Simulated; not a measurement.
# SnSe2TmRh2Ge2, PBE: a self-consistent calculation at fixed positions

Program: an electronic-structure code (development build), plane waves with its own PAW datasets. The cell is a stack of two films. It was generated, and needn't be a real material.

## Input

Lengths are in Å, energies in eV and positions fractional. Keys for the starting density, mixing and convergence are left out.

```yaml
crystal:
  lattice:
    - [3.96823, 0.044523, -0.008408]
    - [0.0577, 5.083163, -0.004414]
    - [-0.017871, -0.00724, 8.323377]
  atoms:
    - { symbol: Sn, position: [0.140777, 0.575896, 0.233667] }
    - { symbol: Se, position: [0.632052, 0.838288, 0.074337] }
    - { symbol: Se, position: [0.637642, 0.317562, 0.383333] }
    - { symbol: Tm, position: [0.180893, 0.366022, 0.902695] }
    - { symbol: Rh, position: [0.692331, 0.36024, 0.652477] }
    - { symbol: Rh, position: [0.185828, 0.879053, 0.646821] }
    - { symbol: Ge, position: [0.678754, 0.861429, 0.779108] }
    - { symbol: Ge, position: [0.194312, 0.375326, 0.529586] }
kpoints:
  mp_grid: { grid: [5, 4, 2], shift: [0.5, 0.5, 0.0] }
magnetization:
  spin_polarized: false
scf:
  occupations: { method: fermi_dirac }
  lower_state_search: "off"
hamiltonian:
  pseudopotentials: { kind: paw }
  xc: pbe
basis:
  ecutwfc: 420
```

## Result

- Free energy: -51268.6895 eV per cell, -6408.5862 eV per atom (its zero depends on the PAW datasets)
- Energy extrapolated to zero smearing: -51268.4432 eV per cell
- Valence electrons: 131
- k-points at the start of the run: 20
- Spin: not polarised

Electrons near each atom are the smooth valence density's integral over a sphere (radii in Å: Sn 1.40, Se 1.40, Tm 1.40, Rh 1.40, Ge 1.40). The spheres may overlap, only waves up to 11 Å⁻¹ are summed, and the values aren't ionic charges.

| Atom | Electrons |
|---|---|
| Sn 1 | 12.39 |
| Se 2 | 15.06 |
| Se 3 | 15.61 |
| Tm 4 | 20.89 |
| Rh 5 | 16.83 |
| Rh 6 | 16.39 |
| Ge 7 | 13.35 |
| Ge 8 | 13.93 |

Long-wave Fourier components of the smooth valence density, as its integral over the cell times exp(-iG·r), in electrons:

| h k l | d, Å | Re | Im |
|---|---|---|---|
| 0 0 1 | 8.323 | -8.12 | 23.8 |
| 0 1 0 | 5.082 | -21.0 | -10.7 |
| 0 1 -1 | 4.341 | 3.58 | 8.68 |
| 0 1 1 | 4.334 | 11.1 | 26.8 |
| 0 0 2 | 4.162 | -3.04 | -7.63 |
| 1 0 0 | 3.967 | -3.30 | -5.41 |
| 1 0 -1 | 3.587 | -3.75 | -4.43 |
| 1 0 1 | 3.575 | 4.38 | 2.84 |
| 0 1 -2 | 3.223 | -30.0 | -1.88 |
| 0 1 2 | 3.217 | 18.6 | -30.5 |
| 1 1 0 | 3.162 | -15.3 | 12.7 |
| 1 -1 0 | 3.094 | -4.16 | 16.7 |
| 1 1 -1 | 2.960 | -43.9 | 5.23 |
| 1 1 1 | 2.952 | -24.9 | -2.28 |

This state isn't known to be the ground state.
